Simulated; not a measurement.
# Si3Tb, PBE: a self-consistent calculation at fixed positions

Program: an electronic-structure code (development build), plane waves with its own PAW datasets. The cell is a known structure type with other elements put in, then strained and with its atoms displaced. It was generated, and needn't be a real material.

## Input

Lengths are in Å, energies in eV and positions fractional. Keys for the starting density, mixing and convergence are left out.

```yaml
crystal:
  lattice:
    - [3.891893, -0.09556, 0.050384]
    - [-0.09556, 4.199607, -0.138312]
    - [0.050384, -0.138312, 4.038613]
  atoms:
    - { symbol: Si, position: [0.083641, 0.486534, 0.566805] }
    - { symbol: Si, position: [0.595931, 0.059352, 0.531312] }
    - { symbol: Si, position: [0.482702, 0.485055, 0.032317] }
    - { symbol: Tb, position: [0.039243, 0.06688, 0.049823] }
kpoints:
  mp_grid: { grid: [5, 4, 5], shift: [0.0, 0.5, 0.5] }
magnetization:
  spin_polarized: false
scf:
  occupations: { method: fermi_dirac }
  lower_state_search: "off"
hamiltonian:
  pseudopotentials: { kind: paw }
  xc: pbe
basis:
  ecutwfc: 420
```

## Result

- Free energy: -11846.4832 eV per cell, -2961.6208 eV per atom (its zero depends on the PAW datasets)
- Energy extrapolated to zero smearing: -11846.1940 eV per cell
- Valence electrons: 31
- k-points at the start of the run: 50
- Spin: not polarised

Electrons near each atom are the smooth valence density's integral over a sphere (radii in Å: Si 1.40, Tb 1.40). The spheres may overlap, only waves up to 11 Å⁻¹ are summed, and the values aren't ionic charges.

| Atom | Electrons |
|---|---|
| Si 1 | 3.47 |
| Si 2 | 3.42 |
| Si 3 | 3.52 |
| Tb 4 | 17.42 |

Long-wave Fourier components of the smooth valence density, as its integral over the cell times exp(-iG·r), in electrons:

| h k l | d, Å | Re | Im |
|---|---|---|---|
| 0 1 0 | 4.189 | 11.0 | -7.10 |
| 0 0 1 | 4.031 | 11.7 | -3.59 |
| 1 0 0 | 3.888 | 11.7 | -3.47 |
| 0 1 -1 | 3.006 | 10.5 | -0.91 |
| 1 -1 0 | 2.917 | 10.4 | 2.86 |
| 1 0 1 | 2.831 | 8.58 | -5.75 |
| 0 1 1 | 2.813 | 7.34 | -7.14 |
| 1 1 0 | 2.786 | 8.09 | -5.53 |
| 1 0 -1 | 2.767 | 9.93 | 0.21 |
| 1 -1 1 | 2.438 | 10.7 | -1.99 |
| 1 1 -1 | 2.322 | 9.33 | -3.26 |
| 1 -1 -1 | 2.295 | 8.83 | 4.20 |
| 1 1 1 | 2.263 | 5.40 | -7.73 |
| 0 2 0 | 2.095 | 5.61 | -6.03 |

This state isn't known to be the ground state.
